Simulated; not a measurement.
# Gd2Pb6, PBE +U: a self-consistent calculation at fixed positions

Program: an electronic-structure code (development build), plane waves with its own PAW datasets. The cell matches entry 1523856 of the Crystallography Open Database, at 0.986 times its volume per atom.

## Input

Lengths are in Å, energies in eV and positions fractional. Keys for the starting density, mixing and convergence are left out.

```yaml
crystal:
  lattice:
    - [4.80449666, 4.80449666, 0.0]
    - [4.80449666, -4.80449666, 0.0]
    - [0.0, 0.0, 4.80449666]
  atoms:
    - { symbol: Gd, position: [0.0, 0.0, 0.0], spin: 7.0 }
    - { symbol: Gd, position: [0.5, 0.5, 0.0], spin: -7.0 }
    - { symbol: Pb, position: [0.25, 0.75, 0.5] }
    - { symbol: Pb, position: [0.75, 0.25, 0.5] }
    - { symbol: Pb, position: [0.25, 0.25, 0.5] }
    - { symbol: Pb, position: [0.75, 0.75, 0.5] }
    - { symbol: Pb, position: [0.0, 0.5, 0.0] }
    - { symbol: Pb, position: [0.5, 0.0, 0.0] }
kpoints:
  mp_grid: { grid: [3, 3, 4], shift: [0.5, 0.5, 0.0] }
magnetization:
  spin_polarized: true
scf:
  occupations: { method: fermi_dirac }
hamiltonian:
  pseudopotentials: { kind: paw }
  xc: pbe
  hubbard:
    projectors: all-electron-ortho-atomic
    sites: [{ species: Gd, l: f, u_eff: 3.06 }]
basis:
  ecutwfc: 420
```

## Result

- Free energy: -90105.0002 eV per cell, -11263.1250 eV per atom (its zero depends on the PAW datasets)
- Energy extrapolated to zero smearing: -90104.9289 eV per cell
- Valence electrons: 120
- k-points at the start of the run: 9
- Spin: collinear
- Total spin moment of the cell: about 0.0 μB

Electrons near each atom are the smooth valence density's integral over a sphere (radii in Å: Gd 1.40, Pb 1.40). The spheres may overlap, only waves up to 11 Å⁻¹ are summed, and the values aren't ionic charges. The spin moments are the program's own, from other spheres that don't overlap.

| Atom | Electrons | Spin moment, μB |
|---|---|---|
| Gd 1 | 15.66 | 7.15 |
| Gd 2 | 15.66 | -7.15 |
| Pb 3 | 12.08 | 0.00 |
| Pb 4 | 12.08 | 0.00 |
| Pb 5 | 12.08 | 0.00 |
| Pb 6 | 12.08 | 0.00 |
| Pb 7 | 12.09 | 0.00 |
| Pb 8 | 12.09 | 0.00 |

Long-wave Fourier components of the smooth valence density, as its integral over the cell times exp(-iG·r), in electrons:

| h k l | d, Å | Re | Im |
|---|---|---|---|
| 0 0 1 | 4.804 | 6.68 | 0.00 |
| 1 1 0 | 4.804 | 6.60 | 0.00 |
| 1 -1 0 | 4.804 | 6.60 | 0.00 |
| 2 0 0 | 3.397 | 5.87 | 0.00 |
| 0 2 0 | 3.397 | 5.87 | 0.00 |
| 1 1 1 | 3.397 | 5.85 | 0.00 |
| 1 1 -1 | 3.397 | 5.85 | 0.00 |
| 1 -1 1 | 3.397 | 5.85 | 0.00 |
| 1 -1 -1 | 3.397 | 5.85 | 0.00 |
| 0 2 1 | 2.774 | 60.3 | 0.00 |
| 0 2 -1 | 2.774 | 60.3 | 0.00 |
| 2 0 1 | 2.774 | 60.3 | 0.00 |
| 2 0 -1 | 2.774 | 60.3 | 0.00 |
| 0 0 2 | 2.402 | 50.6 | 0.00 |

This state isn't known to be the ground state.
